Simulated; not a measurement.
# Mg2In4S8, r2SCAN: a self-consistent calculation at fixed positions

Program: an electronic-structure code (development build), plane waves with its own PAW datasets. The cell is strained, with displaced atoms. It was generated, and needn't be a real material.

## Input

Lengths are in Å, energies in eV and positions fractional. Keys for the starting density, mixing and convergence are left out.

```yaml
crystal:
  lattice:
    - [-0.014408, 5.411705, 5.393051]
    - [5.384304, 0.035181, 5.343462]
    - [5.476888, 5.4547, -0.057403]
  atoms:
    - { symbol: Mg, position: [0.019154, 0.019134, 0.976608] }
    - { symbol: Mg, position: [0.213045, 0.254903, 0.280077] }
    - { symbol: In, position: [0.609323, 0.622241, 0.617864] }
    - { symbol: In, position: [0.124073, 0.622278, 0.614235] }
    - { symbol: In, position: [0.602368, 0.648607, 0.136974] }
    - { symbol: In, position: [0.656585, 0.109081, 0.614532] }
    - { symbol: S, position: [0.358421, 0.378388, 0.382296] }
    - { symbol: S, position: [0.396093, 0.871664, 0.892421] }
    - { symbol: S, position: [0.38833, 0.398564, 0.862237] }
    - { symbol: S, position: [0.873935, 0.413224, 0.867587] }
    - { symbol: S, position: [0.87832, 0.37674, 0.386827] }
    - { symbol: S, position: [0.886243, 0.896451, 0.802384] }
    - { symbol: S, position: [0.360759, 0.887039, 0.378454] }
    - { symbol: S, position: [0.867366, 0.828602, 0.445534] }
kpoints:
  mp_grid: { grid: [3, 3, 3], shift: [0.5, 0.5, 0.0] }
magnetization:
  spin_polarized: false
scf:
  occupations: { method: cold, width: 0.0182 }
  lower_state_search: "off"
hamiltonian:
  pseudopotentials: { kind: paw }
  xc: r2scan
basis:
  ecutwfc: 500
```

## Result

- Free energy: -33557.7968 eV per cell, -2396.9855 eV per atom (its zero depends on the PAW datasets)
- Energy extrapolated to zero smearing: -33557.7968 eV per cell
- Valence electrons: 120
- k-points at the start of the run: 14
- Spin: not polarised

Electrons near each atom are the smooth valence density's integral over a sphere (radii in Å: Mg 1.40, In 1.40, S 1.32). The spheres may overlap, only waves up to 11 Å⁻¹ are summed, and the values aren't ionic charges.

| Atom | Electrons |
|---|---|
| Mg 1 | 8.85 |
| Mg 2 | 9.47 |
| In 3 | 11.40 |
| In 4 | 11.55 |
| In 5 | 11.27 |
| In 6 | 11.49 |
| S 7 | 5.36 |
| S 8 | 5.43 |
| S 9 | 5.34 |
| S 10 | 5.40 |
| S 11 | 5.48 |
| S 12 | 5.51 |
| S 13 | 5.42 |
| S 14 | 5.52 |

Long-wave Fourier components of the smooth valence density, as the integral over the cell of the density times exp(-iG·r), in electrons:

| h k l | d, Å | Re | Im |
|---|---|---|---|
| 0 0 1 | 6.329 | -14.2 | 10.0 |
| 1 0 0 | 6.262 | -4.74 | 5.39 |
| 1 1 1 | 6.240 | -10.0 | -7.87 |
| 0 1 0 | 6.186 | -7.34 | 9.03 |
| 0 1 1 | 5.437 | -0.49 | 1.64 |
| 1 0 1 | 5.415 | -7.52 | 0.18 |
| 1 1 0 | 5.396 | 0.20 | -4.07 |
| 1 0 -1 | 3.868 | 14.3 | -4.45 |
| 1 1 2 | 3.865 | 16.7 | -2.46 |
| 0 1 -1 | 3.825 | 15.6 | -2.83 |
| 2 1 1 | 3.820 | 15.1 | -5.33 |
| 1 -1 0 | 3.809 | 15.0 | 7.20 |
| 1 2 1 | 3.793 | 15.0 | -5.28 |
| 0 1 2 | 3.306 | 23.5 | 16.3 |

This state isn't known to be the ground state.
